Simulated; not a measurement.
# Cu2IrSnS4, a composed functional: a self-consistent calculation at fixed positions

Program: an electronic-structure code (development build), plane waves with its own PAW datasets. The cell is a crystal's, with a point defect. It was generated, and needn't be a real material.

## Input

Lengths are in Å, energies in eV and positions fractional. Keys for the starting density, mixing and convergence are left out.

```yaml
crystal:
  lattice:
    - [0.011769, 5.483236, 0.006164]
    - [5.491207, 0.011769, -0.001649]
    - [2.753134, 2.741349, -5.466568]
  atoms:
    - { symbol: Cu, position: [0.01574, 0.016492, 0.98032] }
    - { symbol: Cu, position: [0.744581, 0.248848, 0.525313] }
    - { symbol: Ir, position: [0.245957, 0.741666, 0.486593] }
    - { symbol: Sn, position: [0.478569, 0.486845, 0.024146] }
    - { symbol: S, position: [0.376081, 0.88177, 0.742493] }
    - { symbol: S, position: [0.12493, 0.142616, 0.249407] }
    - { symbol: S, position: [0.923152, 0.369078, 0.73525] }
    - { symbol: S, position: [0.593535, 0.630076, 0.273919] }
kpoints:
  mp_grid: { grid: [4, 4, 4], shift: [0.5, 0.0, 0.5] }
magnetization:
  spin_polarized: false
scf:
  occupations: { method: fermi_dirac }
  lower_state_search: "off"
hamiltonian:
  pseudopotentials: { kind: paw }
  xc: { exchange: r2scan, correlation: pbe }
total_charge: -2
basis:
  ecutwfc: 500
```

## Result

- Free energy: -34851.4432 eV per cell, -4356.4304 eV per atom (its zero depends on the PAW datasets)
- Energy extrapolated to zero smearing: -34851.3724 eV per cell
- Valence electrons: 95
- k-points at the start of the run: 32
- Spin: not polarised

Electrons near each atom are the smooth valence density's integral over a sphere (radii in Å: Cu 1.40, Ir 1.40, Sn 1.40, S 1.32). The spheres may overlap, only waves up to 11 Å⁻¹ are summed, and the values aren't ionic charges.

| Atom | Electrons |
|---|---|
| Cu 1 | 18.76 |
| Cu 2 | 18.70 |
| Ir 3 | 16.48 |
| Sn 4 | 12.57 |
| S 5 | 5.58 |
| S 6 | 5.74 |
| S 7 | 5.76 |
| S 8 | 5.83 |

Long-wave Fourier components of the smooth valence density, as its integral over the cell times exp(-iG·r), in electrons:

| h k l | d, Å | Re | Im |
|---|---|---|---|
| 0 0 1 | 5.469 | -4.25 | 2.00 |
| 0 1 1 | 4.909 | 11.1 | 4.39 |
| 0 1 0 | 4.906 | 5.35 | -6.37 |
| 1 0 0 | 4.906 | 6.05 | -1.68 |
| 1 0 1 | 4.897 | 3.11 | -1.70 |
| 1 1 1 | 3.888 | -2.41 | -1.05 |
| 1 -1 0 | 3.872 | -2.51 | 2.84 |
| 1 1 0 | 3.171 | 47.6 | -11.1 |
| 1 1 2 | 3.167 | 48.7 | 9.89 |
| 1 -1 -1 | 3.163 | 48.2 | 12.4 |
| 1 -1 1 | 3.157 | 48.6 | -11.6 |
| 1 0 -1 | 3.039 | 9.96 | -10.8 |
| 0 1 2 | 3.038 | -1.08 | -0.23 |
| 0 1 -1 | 3.037 | 4.04 | -1.44 |

This state isn't known to be the ground state.
